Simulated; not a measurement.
# Zn2K2Cd2, PBE: a self-consistent calculation at fixed positions

Program: an electronic-structure code (development build), plane waves with its own PAW datasets. The cell is a known structure type with other elements put in, at an estimated volume. It was generated, and needn't be a real material.

## Input

Lengths are in Å, energies in eV and positions fractional. Keys for the starting density, mixing and convergence are left out.

```yaml
crystal:
  lattice:
    - [4.762689, 0.0, 0.0]
    - [0.0, 4.762689, 0.0]
    - [0.0, 0.0, 8.034357]
  atoms:
    - { symbol: Zn, position: [0.75, 0.25, 0.5] }
    - { symbol: Zn, position: [0.25, 0.75, 0.5] }
    - { symbol: K, position: [0.25, 0.25, 0.153] }
    - { symbol: K, position: [0.75, 0.75, 0.847] }
    - { symbol: Cd, position: [0.25, 0.25, 0.721] }
    - { symbol: Cd, position: [0.75, 0.75, 0.279] }
kpoints:
  mp_grid: { grid: [4, 4, 3], shift: [0.0, 0.0, 0.0] }
magnetization:
  spin_polarized: false
scf:
  occupations: { method: fermi_dirac, width: 0.0241 }
  lower_state_search: "off"
hamiltonian:
  pseudopotentials: { kind: paw }
  xc: pbe
basis:
  ecutwfc: 420
```

## Result

- Free energy: -26222.2789 eV per cell, -4370.3798 eV per atom (its zero depends on the PAW datasets)
- Energy extrapolated to zero smearing: -26222.2762 eV per cell
- Valence electrons: 82
- k-points at the start of the run: 12
- Spin: not polarised

Electrons near each atom are the smooth valence density's integral over a sphere (radii in Å: Zn 1.40, K 1.40, Cd 1.40). The spheres may overlap, only waves up to 11 Å⁻¹ are summed, and the values aren't ionic charges.

| Atom | Electrons |
|---|---|
| Zn 1 | 10.98 |
| Zn 2 | 10.98 |
| K 3 | 7.87 |
| K 4 | 7.87 |
| Cd 5 | 18.69 |
| Cd 6 | 18.69 |

Long-wave Fourier components of the smooth valence density, as its integral over the cell times exp(-iG·r), in electrons:

| h k l | d, Å | Re | Im |
|---|---|---|---|
| 0 0 1 | 8.034 | -20.2 | 0.00 |
| 0 1 1 | 4.097 | 21.0 | 0.00 |
| 0 1 -1 | 4.097 | -21.0 | 0.00 |
| 1 0 1 | 4.097 | 21.0 | 0.00 |
| 1 0 -1 | 4.097 | -21.0 | 0.00 |
| 0 0 2 | 4.017 | -14.7 | 0.00 |
| 1 1 0 | 3.368 | -22.1 | 0.00 |
| 1 -1 0 | 3.368 | 22.1 | 0.00 |
| 1 1 1 | 3.106 | -18.2 | 0.00 |
| 1 1 -1 | 3.106 | -18.2 | 0.00 |
| 1 -1 1 | 3.106 | 18.2 | 0.00 |
| 1 -1 -1 | 3.106 | 18.2 | 0.00 |
| 0 1 2 | 3.071 | -19.2 | 0.00 |
| 0 1 -2 | 3.071 | 19.2 | 0.00 |

This state isn't known to be the ground state.
